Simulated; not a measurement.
# Ge2, a composed functional: a self-consistent calculation at fixed positions

Program: an electronic-structure code (development build), plane waves with its own PAW datasets. The cell matches entry 9011050 of the Crystallography Open Database, at 1.038 times its volume per atom.

## Input

Lengths are in Å, energies in eV and positions fractional. Keys for the starting density, mixing and convergence are left out.

```yaml
crystal:
  lattice:
    - [0.0, 2.86365127, 2.86365127]
    - [2.86365127, 0.0, 2.86365127]
    - [2.86365127, 2.86365127, 0.0]
  atoms:
    - { symbol: Ge, position: [0.0, 0.0, 0.0] }
    - { symbol: Ge, position: [0.25, 0.25, 0.25] }
kpoints:
  mp_grid: { grid: [3, 3, 3], shift: [0, 0, 0] }
magnetization:
  spin_polarized: false
scf:
  occupations: { method: cold, width: 0.2122 }
hamiltonian:
  pseudopotentials: { kind: paw }
  xc: { exchange: pbesol, correlation: pbesol, exx: { coeff: 0.106 } }
basis:
  ecutwfc: 420
```

## Result

The hybrid ran on the mesh above. Its free energy and density were then corrected to a 5×5×5 mesh, by adding the change that a PBEsol run showed between the two meshes.

- Free energy: -8517.6534 eV per cell, -4258.8267 eV per atom (its zero depends on the PAW datasets)
- Valence electrons: 28
- k-points at the start of the run: 4
- Spin: not polarised

Electrons near each atom are the smooth valence density's integral over a sphere (radii in Å: Ge 1.40). The spheres may overlap, only waves up to 11 Å⁻¹ are summed, and the values aren't ionic charges.

| Atom | Electrons |
|---|---|
| Ge 1 | 13.03 |
| Ge 2 | 13.03 |

Long-wave Fourier components of the smooth valence density, as its integral over the cell times exp(-iG·r), in electrons:

| h k l | d, Å | Re | Im |
|---|---|---|---|
| 0 0 1 | 3.307 | 10.2 | -10.2 |
| 0 1 0 | 3.307 | 10.2 | -10.2 |
| 1 0 0 | 3.307 | 10.2 | -10.2 |
| 1 1 1 | 3.307 | 10.2 | 10.2 |
| 0 1 -1 | 2.025 | 14.7 | 0.00 |
| 1 0 -1 | 2.025 | 14.7 | 0.00 |
| 1 1 2 | 2.025 | 14.7 | 0.00 |
| 1 2 1 | 2.025 | 14.7 | 0.00 |
| 1 -1 0 | 2.025 | 14.7 | 0.00 |
| 2 1 1 | 2.025 | 14.7 | 0.00 |
| 0 1 2 | 1.727 | 6.37 | 6.37 |
| 0 2 1 | 1.727 | 6.37 | 6.37 |
| 1 0 2 | 1.727 | 6.37 | 6.37 |
| 1 1 -1 | 1.727 | 6.37 | -6.37 |

This state isn't known to be the ground state.
